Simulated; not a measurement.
# Cr6Rh2, LDA with spin-orbit coupling: a self-consistent calculation at fixed positions

Program: an electronic-structure code (development build), plane waves with its own PAW datasets. The cell is a known structure type with other elements put in, at an estimated volume. It was generated, and needn't be a real material.

## Input

Lengths are in Å, energies in eV and positions fractional. Keys for the starting density, mixing and convergence are left out.

```yaml
crystal:
  lattice:
    - [4.702528, 0.0, 0.0]
    - [0.0, 4.702528, 0.0]
    - [0.0, 0.0, 4.702528]
  atoms:
    - { symbol: Cr, position: [0.25, 0.0, 0.5] }
    - { symbol: Cr, position: [0.5, 0.75, 0.0] }
    - { symbol: Cr, position: [0.75, 0.0, 0.5] }
    - { symbol: Cr, position: [0.5, 0.25, 0.0] }
    - { symbol: Cr, position: [0.0, 0.5, 0.75] }
    - { symbol: Cr, position: [0.0, 0.5, 0.25] }
    - { symbol: Rh, position: [0.0, 0.0, 0.0] }
    - { symbol: Rh, position: [0.5, 0.5, 0.5] }
kpoints:
  mp_grid: { grid: [4, 4, 4], shift: [0.5, 0.5, 0.5] }
magnetization:
  noncollinear: true
  spin_orbit: true
scf:
  occupations: { method: fermi_dirac }
hamiltonian:
  pseudopotentials: { kind: paw_fr }
  xc: lda
basis:
  ecutwfc: 420
```

## Result

- Free energy: -32498.7817 eV per cell, -4062.3477 eV per atom (its zero depends on the PAW datasets)
- Energy extrapolated to zero smearing: -32498.5873 eV per cell
- Valence electrons: 118
- k-points at the start of the run: 4
- Spin: spinor wavefunctions, with every site's spin moment under 0.01 μB

Electrons near each atom are the smooth valence density's integral over a sphere (radii in Å: Cr 1.40, Rh 1.40). The spheres may overlap, only waves up to 11 Å⁻¹ are summed, and the values aren't ionic charges.

| Atom | Electrons |
|---|---|
| Cr 1 | 13.70 |
| Cr 2 | 13.70 |
| Cr 3 | 13.70 |
| Cr 4 | 13.70 |
| Cr 5 | 13.70 |
| Cr 6 | 13.70 |
| Rh 7 | 16.57 |
| Rh 8 | 16.57 |

Long-wave Fourier components of the smooth valence density, as its integral over the cell times exp(-iG·r), in electrons:

| h k l | d, Å | Re | Im |
|---|---|---|---|
| 0 1 1 | 3.325 | 3.07 | 0.00 |
| 0 1 -1 | 3.325 | 3.07 | 0.00 |
| 1 0 1 | 3.325 | 3.07 | 0.00 |
| 1 0 -1 | 3.325 | 3.07 | 0.00 |
| 1 1 0 | 3.325 | 3.07 | 0.00 |
| 1 -1 0 | 3.325 | 3.07 | 0.00 |
| 0 0 2 | 2.351 | 32.1 | 0.00 |
| 0 2 0 | 2.351 | 32.1 | 0.00 |
| 2 0 0 | 2.351 | 32.1 | 0.00 |
| 0 1 2 | 2.103 | 27.6 | 0.00 |
| 0 1 -2 | 2.103 | 27.6 | 0.00 |
| 0 2 1 | 2.103 | -27.6 | 0.00 |
| 0 2 -1 | 2.103 | -27.6 | 0.00 |
| 1 0 2 | 2.103 | -27.6 | 0.00 |

This state isn't known to be the ground state.
